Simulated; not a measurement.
# CeN, r2SCAN: a self-consistent calculation at fixed positions

Program: an electronic-structure code (development build), plane waves with its own PAW datasets. The cell is a known structure type with other elements put in, at an estimated volume. It was generated, and needn't be a real material.

## Input

Lengths are in Å, energies in eV and positions fractional. Keys for the starting density, mixing and convergence are left out.

```yaml
crystal:
  lattice:
    - [0.0, 2.570114, 2.570114]
    - [2.570114, 0.0, 2.570114]
    - [2.570114, 2.570114, 0.0]
  atoms:
    - { symbol: Ce, position: [0.0, 0.0, 0.0] }
    - { symbol: "N", position: [0.5, 0.5, 0.5] }
kpoints:
  mp_grid: { grid: [6, 6, 6], shift: [0.0, 0.0, 0.0] }
magnetization:
  spin_polarized: false
scf:
  occupations: { method: fermi_dirac }
  lower_state_search: standard
hamiltonian:
  pseudopotentials: { kind: paw }
  xc: r2scan
basis:
  ecutwfc: 500
```

## Result

- Free energy: -6977.8597 eV per cell, -3488.9298 eV per atom (its zero depends on the PAW datasets)
- Energy extrapolated to zero smearing: -6977.8142 eV per cell
- Valence electrons: 17
- k-points at the start of the run: 16
- Spin: not polarised

Electrons near each atom are the smooth valence density's integral over a sphere (radii in Å: Ce 1.40, N 1.02). The spheres may overlap, only waves up to 11 Å⁻¹ are summed, and the values aren't ionic charges.

| Atom | Electrons |
|---|---|
| Ce 1 | 9.34 |
| N 2 | 4.79 |

Long-wave Fourier components of the smooth valence density, as its integral over the cell times exp(-iG·r), in electrons:

| h k l | d, Å | Re | Im |
|---|---|---|---|
| 0 0 1 | 2.968 | 0.98 | 0.00 |
| 0 1 0 | 2.968 | 0.98 | 0.00 |
| 1 0 0 | 2.968 | 0.98 | 0.00 |
| 1 1 1 | 2.968 | 0.98 | 0.00 |
| 0 1 1 | 2.570 | 6.34 | 0.00 |
| 1 0 1 | 2.570 | 6.34 | 0.00 |
| 1 1 0 | 2.570 | 6.34 | 0.00 |
| 0 1 -1 | 1.817 | 2.46 | 0.00 |
| 1 0 -1 | 1.817 | 2.46 | 0.00 |
| 1 1 2 | 1.817 | 2.46 | 0.00 |
| 1 2 1 | 1.817 | 2.46 | 0.00 |
| 1 -1 0 | 1.817 | 2.46 | 0.00 |
| 2 1 1 | 1.817 | 2.46 | 0.00 |
| 0 1 2 | 1.550 | -1.12 | 0.00 |

This state isn't known to be the ground state.
